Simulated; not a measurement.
# Cr2Ge2Dy2, PBE +U with spin-orbit coupling: a self-consistent calculation at fixed positions

Program: an electronic-structure code (development build), plane waves with its own PAW datasets. The cell is a known structure type with other elements put in, at an estimated volume. It was generated, and needn't be a real material.

## Input

Lengths are in Å, energies in eV and positions fractional. Keys for the starting density, mixing and convergence are left out.

```yaml
crystal:
  lattice:
    - [4.025717, 0.0, 0.0]
    - [0.0, 4.025717, 0.0]
    - [0.0, 0.0, 7.590382]
  atoms:
    - { symbol: Cr, position: [0.75, 0.25, 0.0] }
    - { symbol: Cr, position: [0.25, 0.75, 0.0] }
    - { symbol: Ge, position: [0.25, 0.25, 0.259] }
    - { symbol: Ge, position: [0.75, 0.75, 0.741] }
    - { symbol: Dy, position: [0.25, 0.25, 0.656] }
    - { symbol: Dy, position: [0.75, 0.75, 0.344] }
kpoints:
  mp_grid: { grid: [5, 5, 3], shift: [0.5, 0.5, 0.5] }
magnetization:
  noncollinear: true
  spin_orbit: true
scf:
  occupations: { method: fermi_dirac }
hamiltonian:
  pseudopotentials: { kind: paw_fr }
  xc: pbe
  hubbard:
    projectors: all-electron-ortho-atomic
    sites: [{ species: Dy, l: f, u_eff: 7.73 }]
basis:
  ecutwfc: 420
```

## Result

- Free energy: -36573.0956 eV per cell, -6095.5159 eV per atom (its zero depends on the PAW datasets)
- Energy extrapolated to zero smearing: -36572.9704 eV per cell
- Valence electrons: 96
- k-points at the start of the run: 12
- Spin: spinor wavefunctions, with every site's spin moment under 0.01 μB

Electrons near each atom are the smooth valence density's integral over a sphere (radii in Å: Cr 1.40, Ge 1.40, Dy 1.40). The spheres may overlap, only waves up to 11 Å⁻¹ are summed, and the values aren't ionic charges.

| Atom | Electrons |
|---|---|
| Cr 1 | 13.04 |
| Cr 2 | 13.04 |
| Ge 3 | 13.02 |
| Ge 4 | 13.02 |
| Dy 5 | 18.03 |
| Dy 6 | 18.03 |

Eigenvalues of the Hubbard occupation matrices (spin and orbital together):

- Dy 5 4f: 0.00 0.00 0.00 0.00 0.98 0.98 0.99 0.99 0.99 0.99 0.99 0.99 0.99 0.99
- Dy 6 4f: 0.00 0.00 0.00 0.00 0.98 0.98 0.99 0.99 0.99 0.99 0.99 0.99 0.99 0.99

Long-wave Fourier components of the smooth valence density, as its integral over the cell times exp(-iG·r), in electrons:

| h k l | d, Å | Re | Im |
|---|---|---|---|
| 0 0 1 | 7.590 | 4.22 | 0.00 |
| 0 0 2 | 3.795 | -11.7 | 0.00 |
| 0 1 1 | 3.557 | 2.44 | 0.00 |
| 0 1 -1 | 3.557 | -2.44 | 0.00 |
| 1 0 1 | 3.557 | 2.44 | 0.00 |
| 1 0 -1 | 3.557 | -2.44 | 0.00 |
| 1 1 0 | 2.847 | -25.5 | 0.00 |
| 1 -1 0 | 2.847 | 25.5 | 0.00 |
| 0 1 2 | 2.761 | -20.1 | 0.00 |
| 0 1 -2 | 2.761 | 20.1 | 0.00 |
| 1 0 2 | 2.761 | -20.1 | 0.00 |
| 1 0 -2 | 2.761 | 20.1 | 0.00 |
| 1 1 1 | 2.665 | 31.2 | 0.00 |
| 1 1 -1 | 2.665 | 31.2 | 0.00 |

A later search on this cell and these settings reached a state 2.6 meV per atom lower, so the state above isn't the ground state. An open f shell has many self-consistent states, and a run often ends in a higher one.
